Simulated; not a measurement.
# ZrOs, r2SCAN: a self-consistent calculation at fixed positions

Program: an electronic-structure code (development build), plane waves with its own PAW datasets. The cell matches entry 1523503 of the Crystallography Open Database, at 1.049 times its volume per atom.

## Input

Lengths are in Å, energies in eV and positions fractional. Keys for the starting density, mixing and convergence are left out.

```yaml
crystal:
  lattice:
    - [3.315833, 0.0, 0.0]
    - [0.0, 3.315833, 0.0]
    - [0.0, 0.0, 3.315833]
  atoms:
    - { symbol: Zr, position: [0.5, 0.5, 0.5] }
    - { symbol: Os, position: [0.0, 0.0, 0.0] }
kpoints:
  mp_grid: { grid: [5, 5, 5], shift: [0.0, 0.0, 0.0] }
magnetization:
  spin_polarized: false
scf:
  occupations: { method: fermi_dirac, width: 0.1084 }
  lower_state_search: "off"
hamiltonian:
  pseudopotentials: { kind: paw }
  xc: r2scan
basis:
  ecutwfc: 500
```

## Result

- Free energy: -15593.9348 eV per cell, -7796.9674 eV per atom (its zero depends on the PAW datasets)
- Energy extrapolated to zero smearing: -15593.9236 eV per cell
- Valence electrons: 28
- k-points at the start of the run: 10
- Spin: not polarised

Electrons near each atom are the smooth valence density's integral over a sphere (radii in Å: Zr 1.40, Os 1.40). The spheres may overlap, only waves up to 11 Å⁻¹ are summed, and the values aren't ionic charges.

| Atom | Electrons |
|---|---|
| Zr 1 | 10.11 |
| Os 2 | 14.85 |

Long-wave Fourier components of the smooth valence density, as its integral over the cell times exp(-iG·r), in electrons:

| h k l | d, Å | Re | Im |
|---|---|---|---|
| 0 0 1 | 3.316 | 3.46 | 0.00 |
| 0 1 0 | 3.316 | 3.46 | 0.00 |
| 1 0 0 | 3.316 | 3.46 | 0.00 |
| 0 1 1 | 2.345 | 10.8 | 0.00 |
| 0 1 -1 | 2.345 | 10.8 | 0.00 |
| 1 0 1 | 2.345 | 10.8 | 0.00 |
| 1 0 -1 | 2.345 | 10.8 | 0.00 |
| 1 1 0 | 2.345 | 10.8 | 0.00 |
| 1 -1 0 | 2.345 | 10.8 | 0.00 |
| 1 1 1 | 1.914 | 1.73 | 0.00 |
| 1 1 -1 | 1.914 | 1.73 | 0.00 |
| 1 -1 1 | 1.914 | 1.73 | 0.00 |
| 1 -1 -1 | 1.914 | 1.73 | 0.00 |
| 0 0 2 | 1.658 | 5.29 | 0.00 |

This state isn't known to be the ground state.
